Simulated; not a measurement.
# I2Li2O4H8, PBE: a self-consistent calculation at fixed positions

Program: an electronic-structure code (development build), plane waves with its own PAW datasets. The cell is strained, with displaced atoms. It was generated, and needn't be a real material.

## Input

Lengths are in Å, energies in eV and positions fractional. Keys for the starting density, mixing and convergence are left out.

```yaml
crystal:
  lattice:
    - [5.263251, 0.074712, 0.033931]
    - [2.664045, 6.27981, -0.032828]
    - [1.165225, 3.02908, 6.10736]
  atoms:
    - { symbol: I, position: [0.240165, 0.136457, 0.218218] }
    - { symbol: I, position: [0.746551, 0.856294, 0.776776] }
    - { symbol: Li, position: [0.305336, 0.412872, 0.472504] }
    - { symbol: Li, position: [0.700232, 0.602711, 0.513851] }
    - { symbol: O, position: [0.985291, 0.712739, 0.311551] }
    - { symbol: O, position: [0.009498, 0.299639, 0.6928] }
    - { symbol: O, position: [0.609388, 0.474416, 0.308764] }
    - { symbol: O, position: [0.393917, 0.514795, 0.694871] }
    - { symbol: H, position: [0.977569, 0.706763, 0.171163] }
    - { symbol: H, position: [0.024895, 0.29363, 0.840333] }
    - { symbol: H, position: [0.057919, 0.829243, 0.280497] }
    - { symbol: H, position: [0.916714, 0.183844, 0.72365] }
    - { symbol: H, position: [0.546022, 0.627776, 0.174606] }
    - { symbol: H, position: [0.445448, 0.36105, 0.829544] }
    - { symbol: H, position: [0.721392, 0.366058, 0.26521] }
    - { symbol: H, position: [0.262238, 0.639968, 0.742166] }
kpoints:
  mp_grid: { grid: [4, 3, 3], shift: [0.5, 0.0, 0.0] }
magnetization:
  spin_polarized: false
scf:
  occupations: { method: cold, width: 0.1368 }
  lower_state_search: "off"
hamiltonian:
  pseudopotentials: { kind: paw }
  xc: pbe
basis:
  ecutwfc: 420
```

## Result

- Free energy: -17838.9472 eV per cell, -1114.9342 eV per atom (its zero depends on the PAW datasets)
- Energy extrapolated to zero smearing: -17838.9472 eV per cell
- Valence electrons: 72
- k-points at the start of the run: 18
- Spin: not polarised

Electrons near each atom are the smooth valence density's integral over a sphere (radii in Å: I 1.40, Li 1.40, O 0.95, H 0.66). The spheres may overlap, only waves up to 11 Å⁻¹ are summed, and the values aren't ionic charges.

| Atom | Electrons |
|---|---|
| I 1 | 15.15 |
| I 2 | 15.13 |
| Li 3 | 3.37 |
| Li 4 | 3.26 |
| O 5 | 6.03 |
| O 6 | 5.94 |
| O 7 | 6.09 |
| O 8 | 5.97 |
| H 9 | 0.97 |
| H 10 | 0.92 |
| H 11 | 1.13 |
| H 12 | 0.94 |
| H 13 | 0.97 |
| H 14 | 0.97 |
| H 15 | 1.31 |
| H 16 | 0.94 |

Long-wave Fourier components of the smooth valence density, as its integral over the cell times exp(-iG·r), in electrons:

| h k l | d, Å | Re | Im |
|---|---|---|---|
| 0 0 1 | 6.124 | -6.50 | -0.02 |
| 0 1 0 | 5.619 | -1.43 | 0.30 |
| 0 1 1 | 5.502 | 0.55 | -1.33 |
| 1 0 0 | 4.816 | 2.61 | 0.36 |
| 1 1 0 | 4.581 | -13.8 | -0.83 |
| 1 1 1 | 4.490 | -16.9 | -2.27 |
| 1 0 -1 | 3.802 | 16.8 | 0.29 |
| 1 0 1 | 3.769 | -15.9 | -1.56 |
| 0 1 -1 | 3.457 | 17.9 | 0.16 |
| 0 1 2 | 3.377 | -16.2 | -0.85 |
| 1 2 1 | 3.293 | 1.71 | 0.84 |
| 1 1 -1 | 3.178 | 5.55 | 0.63 |
| 1 -1 0 | 3.132 | 24.3 | -0.08 |
| 1 -1 -1 | 3.121 | 28.2 | 0.83 |

This state isn't known to be the ground state.
